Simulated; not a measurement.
# S6PdTa2, r2SCAN: a self-consistent calculation at fixed positions

Program: an electronic-structure code (development build), plane waves with its own PAW datasets. The cell is strained, with displaced atoms. It was generated, and needn't be a real material.

## Input

Lengths are in Å, energies in eV and positions fractional. Keys for the starting density, mixing and convergence are left out.

```yaml
crystal:
  lattice:
    - [0.075239, 3.349518, -0.013786]
    - [6.018621, -1.53924, 0.042907]
    - [-1.633339, 1.676459, -9.082821]
  atoms:
    - { symbol: S, position: [0.844789, 0.756421, 0.772734] }
    - { symbol: S, position: [0.010062, 0.202935, 0.241231] }
    - { symbol: Pd, position: [0.905484, 0.984696, 0.969908] }
    - { symbol: S, position: [0.777194, 0.686355, 0.139011] }
    - { symbol: S, position: [0.263485, 0.290878, 0.859227] }
    - { symbol: Ta, position: [0.395095, 0.897965, 0.285031] }
    - { symbol: Ta, position: [0.68139, 0.071703, 0.701057] }
    - { symbol: S, position: [0.407721, 0.191934, 0.528286] }
    - { symbol: S, position: [0.739167, 0.776937, 0.484653] }
kpoints:
  mp_grid: { grid: [6, 3, 2], shift: [0.5, 0.0, 0.0] }
magnetization:
  spin_polarized: false
scf:
  occupations: { method: cold, width: 0.0889 }
  lower_state_search: "off"
hamiltonian:
  pseudopotentials: { kind: paw }
  xc: r2scan
basis:
  ecutwfc: 500
```

## Result

- Free energy: -32314.9827 eV per cell, -3590.5536 eV per atom (its zero depends on the PAW datasets)
- Energy extrapolated to zero smearing: -32314.9827 eV per cell
- Valence electrons: 80
- k-points at the start of the run: 18
- Spin: not polarised

Electrons near each atom are the smooth valence density's integral over a sphere (radii in Å: S 1.32, Pd 1.40, Ta 1.40). The spheres may overlap, only waves up to 11 Å⁻¹ are summed, and the values aren't ionic charges.

| Atom | Electrons |
|---|---|
| S 1 | 5.59 |
| S 2 | 5.28 |
| Pd 3 | 17.55 |
| S 4 | 5.59 |
| S 5 | 5.52 |
| Ta 6 | 11.28 |
| Ta 7 | 11.39 |
| S 8 | 5.47 |
| S 9 | 5.39 |

Long-wave Fourier components of the smooth valence density, as its integral over the cell times exp(-iG·r), in electrons:

| h k l | d, Å | Re | Im |
|---|---|---|---|
| 0 0 1 | 9.066 | 7.72 | 3.35 |
| 0 1 0 | 5.945 | 34.8 | 3.42 |
| 0 1 -1 | 5.462 | -2.36 | -1.74 |
| 0 1 1 | 4.593 | 14.4 | 4.47 |
| 0 0 2 | 4.533 | -3.90 | 4.05 |
| 0 1 -2 | 3.982 | 2.69 | -3.55 |
| 0 1 2 | 3.318 | 0.53 | 3.52 |
| 1 0 0 | 3.233 | 3.72 | 12.5 |
| 1 0 1 | 3.186 | 6.16 | 6.96 |
| 1 -1 1 | 3.168 | 11.7 | 10.8 |
| 1 -1 0 | 3.105 | 10.2 | 8.01 |
| 0 0 3 | 3.022 | 7.93 | 8.30 |
| 0 2 -1 | 2.995 | 3.84 | -0.53 |
| 0 2 0 | 2.973 | 4.22 | 0.69 |

This state isn't known to be the ground state.
